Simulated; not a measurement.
# Ag2GeS4, r2SCAN: a self-consistent calculation at fixed positions

Program: an electronic-structure code (development build), plane waves with its own PAW datasets. The cell is a slab in vacuum. It was generated, and needn't be a real material.

## Input

Lengths are in Å, energies in eV and positions fractional. Keys for the starting density, mixing and convergence are left out.

```yaml
crystal:
  lattice:
    - [6.45968, 0.0, 0.0]
    - [2.216029, -4.89843, 0.0]
    - [0.0, 0.0, 20.28542428]
  atoms:
    - { symbol: Ag, position: [0.810213, 0.113845, 0.55383198] }
    - { symbol: Ag, position: [0.196088, 0.40367, 0.49824209] }
    - { symbol: Ge, position: [0.600461, 0.709416, 0.43981456] }
    - { symbol: S, position: [0.276746, 0.693645, 0.41037251] }
    - { symbol: S, position: [0.887224, 0.312054, 0.44614802] }
    - { symbol: S, position: [0.501755, 0.938343, 0.5361046] }
    - { symbol: S, position: [0.151045, 0.664755, 0.58962749] }
kpoints:
  mp_grid: { grid: [3, 4, 1], shift: [0.5, 0.5, 0.0] }
magnetization:
  spin_polarized: false
scf:
  occupations: { method: fermi_dirac }
hamiltonian:
  pseudopotentials: { kind: paw }
  xc: r2scan
basis:
  ecutwfc: 500
```

## Result

- Free energy: -23131.5701 eV per cell, -3304.5100 eV per atom (its zero depends on the PAW datasets)
- Energy extrapolated to zero smearing: -23131.4362 eV per cell
- Valence electrons: 76
- k-points at the start of the run: 6
- Spin: not polarised

Electrons near each atom are the smooth valence density's integral over a sphere (radii in Å: Ag 1.40, Ge 1.40, S 1.32). The spheres may overlap, only waves up to 11 Å⁻¹ are summed, and the values aren't ionic charges.

| Atom | Electrons |
|---|---|
| Ag 1 | 17.89 |
| Ag 2 | 18.14 |
| Ge 3 | 13.13 |
| S 4 | 5.20 |
| S 5 | 5.32 |
| S 6 | 5.22 |
| S 7 | 5.12 |

Long-wave Fourier components of the smooth valence density, as its integral over the cell times exp(-iG·r), in electrons:

| h k l | d, Å | Re | Im |
|---|---|---|---|
| 0 0 1 | 20.285 | -70.6 | 0.29 |
| 0 0 2 | 10.143 | 56.2 | -0.78 |
| 0 0 3 | 6.762 | -37.2 | 1.52 |
| 1 0 0 | 5.885 | 2.76 | 1.36 |
| 1 0 1 | 5.652 | -4.74 | 4.04 |
| 1 0 -1 | 5.652 | -0.59 | -6.47 |
| 1 0 2 | 5.090 | 6.34 | -8.73 |
| 1 0 -2 | 5.090 | -1.35 | 9.59 |
| 0 0 4 | 5.071 | 18.5 | -2.42 |
| 0 1 0 | 4.898 | -5.47 | -2.70 |
| 1 1 0 | 4.882 | 0.42 | 4.90 |
| 0 1 1 | 4.762 | 11.2 | 10.2 |
| 0 1 -1 | 4.762 | -0.58 | -2.33 |
| 1 1 1 | 4.747 | -7.97 | -1.16 |

This state isn't known to be the ground state.
